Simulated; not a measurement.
# Zn23Sc2, a composed functional: a self-consistent calculation at fixed positions

Program: an electronic-structure code (development build), plane waves with its own PAW datasets. The cell is a crystal's, with a point defect. It was generated, and needn't be a real material.

## Input

Lengths are in Å, energies in eV and positions fractional. Keys for the starting density, mixing and convergence are left out.

```yaml
crystal:
  lattice:
    - [-4.715952, 4.531319, 7.798006]
    - [4.600642, -4.381148, 2.447588]
    - [4.673264, 4.396115, -2.546454]
  atoms:
    - { symbol: Zn, position: [0.245284, 0.228835, 0.499094] }
    - { symbol: Zn, position: [0.75891, 0.750536, 0.510035] }
    - { symbol: Zn, position: [0.741473, 0.259145, 0.999349] }
    - { symbol: Zn, position: [0.005362, 0.001121, 0.489861] }
    - { symbol: Zn, position: [0.512621, 0.509054, 0.510915] }
    - { symbol: Zn, position: [0.001747, 0.500636, 0.992778] }
    - { symbol: Zn, position: [0.524081, 0.027877, 0.005319] }
    - { symbol: Sc, position: [0.989503, 0.980335, 0.985563] }
    - { symbol: Sc, position: [0.505167, 0.511456, 0.009768] }
    - { symbol: Zn, position: [0.990606, 0.357948, 0.353148] }
    - { symbol: Zn, position: [0.513436, 0.876663, 0.379151] }
    - { symbol: Zn, position: [0.190302, 0.820649, 0.379954] }
    - { symbol: Zn, position: [0.675192, 0.313588, 0.37546] }
    - { symbol: Zn, position: [0.005799, 0.648006, 0.650034] }
    - { symbol: Zn, position: [0.503567, 0.12778, 0.638203] }
    - { symbol: Zn, position: [0.32811, 0.694997, 0.651138] }
    - { symbol: Zn, position: [0.830436, 0.19531, 0.642489] }
    - { symbol: Zn, position: [0.260683, 0.043882, 0.775293] }
    - { symbol: Zn, position: [0.747887, 0.520584, 0.767592] }
    - { symbol: Zn, position: [0.149861, 0.382782, 0.796082] }
    - { symbol: Zn, position: [0.634746, 0.850107, 0.776463] }
    - { symbol: Zn, position: [0.263301, 0.484638, 0.225184] }
    - { symbol: Zn, position: [0.755035, 0.971643, 0.221987] }
    - { symbol: Zn, position: [0.370835, 0.132459, 0.226493] }
    - { symbol: Zn, position: [0.853394, 0.643294, 0.221187] }
kpoints:
  mp_grid: { grid: [2, 3, 3], shift: [0.5, 0.5, 0.5] }
magnetization:
  spin_polarized: false
scf:
  occupations: { method: fermi_dirac }
  lower_state_search: "off"
hamiltonian:
  pseudopotentials: { kind: paw }
  xc: { exchange: rpbe, correlation: pbe }
basis:
  ecutwfc: 420
```

## Result

- Free energy: -80743.6477 eV per cell, -3229.7459 eV per atom (its zero depends on the PAW datasets)
- Energy extrapolated to zero smearing: -80743.5212 eV per cell
- Valence electrons: 298
- k-points at the start of the run: 9
- Spin: not polarised

Electrons near each atom are the smooth valence density's integral over a sphere (radii in Å: Zn 1.40, Sc 1.40). The spheres may overlap, only waves up to 11 Å⁻¹ are summed, and the values aren't ionic charges.

| Atom | Electrons |
|---|---|
| Zn 1 | 11.38 |
| Zn 2 | 11.44 |
| Zn 3 | 11.50 |
| Zn 4 | 11.42 |
| Zn 5 | 11.43 |
| Zn 6 | 11.30 |
| Zn 7 | 11.44 |
| Sc 8 | 9.24 |
| Sc 9 | 9.27 |
| Zn 10 | 11.16 |
| Zn 11 | 11.24 |
| Zn 12 | 11.21 |
| Zn 13 | 11.26 |
| Zn 14 | 11.18 |
| Zn 15 | 11.30 |
| Zn 16 | 11.16 |
| Zn 17 | 11.19 |
| Zn 18 | 11.23 |
| Zn 19 | 11.42 |
| Zn 20 | 11.14 |
| Zn 21 | 11.35 |
| Zn 22 | 11.12 |
| Zn 23 | 11.32 |
| Zn 24 | 11.16 |
| Zn 25 | 11.27 |

Long-wave Fourier components of the smooth valence density, as its integral over the cell times exp(-iG·r), in electrons:

| h k l | d, Å | Re | Im |
|---|---|---|---|
| 1 0 0 | 8.978 | -3.63 | 15.6 |
| 1 0 -1 | 6.432 | -0.46 | 10.4 |
| 0 0 1 | 6.414 | -33.9 | 4.10 |
| 1 -1 0 | 6.390 | -13.4 | -3.67 |
| 0 1 0 | 6.300 | 1.53 | -9.08 |
| 0 1 -1 | 5.048 | -3.09 | -8.67 |
| 1 -1 -1 | 4.636 | -17.6 | 5.10 |
| 2 -1 0 | 4.536 | 3.10 | -8.24 |
| 2 0 -1 | 4.524 | -7.37 | -0.96 |
| 1 0 1 | 4.506 | 2.74 | 10.4 |
| 2 0 0 | 4.489 | -5.87 | -1.68 |
| 1 1 0 | 4.441 | -25.3 | 0.88 |
| 1 -1 1 | 4.425 | -15.7 | 1.68 |
| 1 1 -1 | 4.377 | -28.4 | 10.4 |

This state isn't known to be the ground state.
